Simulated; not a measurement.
# Ta2Se8Cu2Zr4, a composed functional: a self-consistent calculation at fixed positions

Program: an electronic-structure code (development build), plane waves with its own PAW datasets. The cell is disordered. It was generated, and needn't be a real material.

## Input

Lengths are in Å, energies in eV and positions fractional. Keys for the starting density, mixing and convergence are left out.

```yaml
crystal:
  lattice:
    - [6.189445, -1.153998, 0.63121]
    - [-0.851298, 8.606116, 1.07113]
    - [0.865561, 0.694301, 8.159942]
  atoms:
    - { symbol: Ta, position: [0.788431, 0.496429, 0.277043] }
    - { symbol: Ta, position: [0.012116, 0.48107, 0.657401] }
    - { symbol: Se, position: [0.583977, 0.217798, 0.890247] }
    - { symbol: Se, position: [0.11033, 0.606304, 0.95172] }
    - { symbol: Se, position: [0.515743, 0.713386, 0.750172] }
    - { symbol: Se, position: [0.462656, 0.616304, 0.09031] }
    - { symbol: Se, position: [0.936793, 0.277625, 0.016293] }
    - { symbol: Se, position: [0.833676, 0.853695, 0.885649] }
    - { symbol: Se, position: [0.406249, 0.903614, 0.934355] }
    - { symbol: Se, position: [0.831963, 0.741889, 0.479111] }
    - { symbol: Cu, position: [0.524067, 0.446662, 0.658038] }
    - { symbol: Cu, position: [0.183565, 0.107156, 0.165119] }
    - { symbol: Zr, position: [0.618106, 0.909992, 0.235499] }
    - { symbol: Zr, position: [0.736359, 0.108823, 0.546106] }
    - { symbol: Zr, position: [0.222665, 0.883132, 0.598215] }
    - { symbol: Zr, position: [0.274533, 0.274154, 0.445047] }
kpoints:
  mp_grid: { grid: [3, 3, 3], shift: [0.0, 0.5, 0.0] }
magnetization:
  spin_polarized: false
scf:
  occupations: { method: cold, width: 0.0659 }
  lower_state_search: "off"
hamiltonian:
  pseudopotentials: { kind: paw }
  xc: { exchange: { rpw86: 0.2, pbe: 0.8 }, correlation: pbesol }
basis:
  ecutwfc: 420
```

## Result

- Free energy: -93838.8708 eV per cell, -5864.9294 eV per atom (its zero depends on the PAW datasets)
- Energy extrapolated to zero smearing: -93838.8710 eV per cell
- Valence electrons: 240
- k-points at the start of the run: 14
- Spin: not polarised

Electrons near each atom are the smooth valence density's integral over a sphere (radii in Å: Ta 1.40, Se 1.40, Cu 1.40, Zr 1.40). The spheres may overlap, only waves up to 11 Å⁻¹ are summed, and the values aren't ionic charges.

| Atom | Electrons |
|---|---|
| Ta 1 | 10.68 |
| Ta 2 | 10.72 |
| Se 3 | 14.93 |
| Se 4 | 15.05 |
| Se 5 | 15.13 |
| Se 6 | 14.97 |
| Se 7 | 14.86 |
| Se 8 | 14.94 |
| Se 9 | 15.04 |
| Se 10 | 14.99 |
| Cu 11 | 18.31 |
| Cu 12 | 18.08 |
| Zr 13 | 9.70 |
| Zr 14 | 9.73 |
| Zr 15 | 9.85 |
| Zr 16 | 9.76 |

Long-wave Fourier components of the smooth valence density, as its integral over the cell times exp(-iG·r), in electrons:

| h k l | d, Å | Re | Im |
|---|---|---|---|
| 0 1 0 | 8.123 | -7.91 | 16.4 |
| 0 0 1 | 7.819 | 26.6 | 26.1 |
| 0 1 1 | 6.536 | -6.11 | -11.6 |
| 1 0 0 | 5.909 | -18.8 | 11.5 |
| 1 -1 0 | 5.694 | 6.71 | 4.69 |
| 1 0 1 | 5.413 | -9.95 | -32.9 |
| 0 1 -1 | 5.024 | 26.8 | 15.0 |
| 1 -1 1 | 4.744 | -29.0 | 5.86 |
| 1 -1 -1 | 4.474 | -25.6 | 40.0 |
| 1 1 1 | 4.298 | -19.3 | 3.94 |
| 1 0 -1 | 4.231 | 6.23 | 6.34 |
| 1 1 0 | 4.198 | -7.08 | -17.3 |
| 0 2 0 | 4.062 | -10.7 | -2.26 |
| 0 2 1 | 4.056 | -33.7 | -26.0 |

This state isn't known to be the ground state.
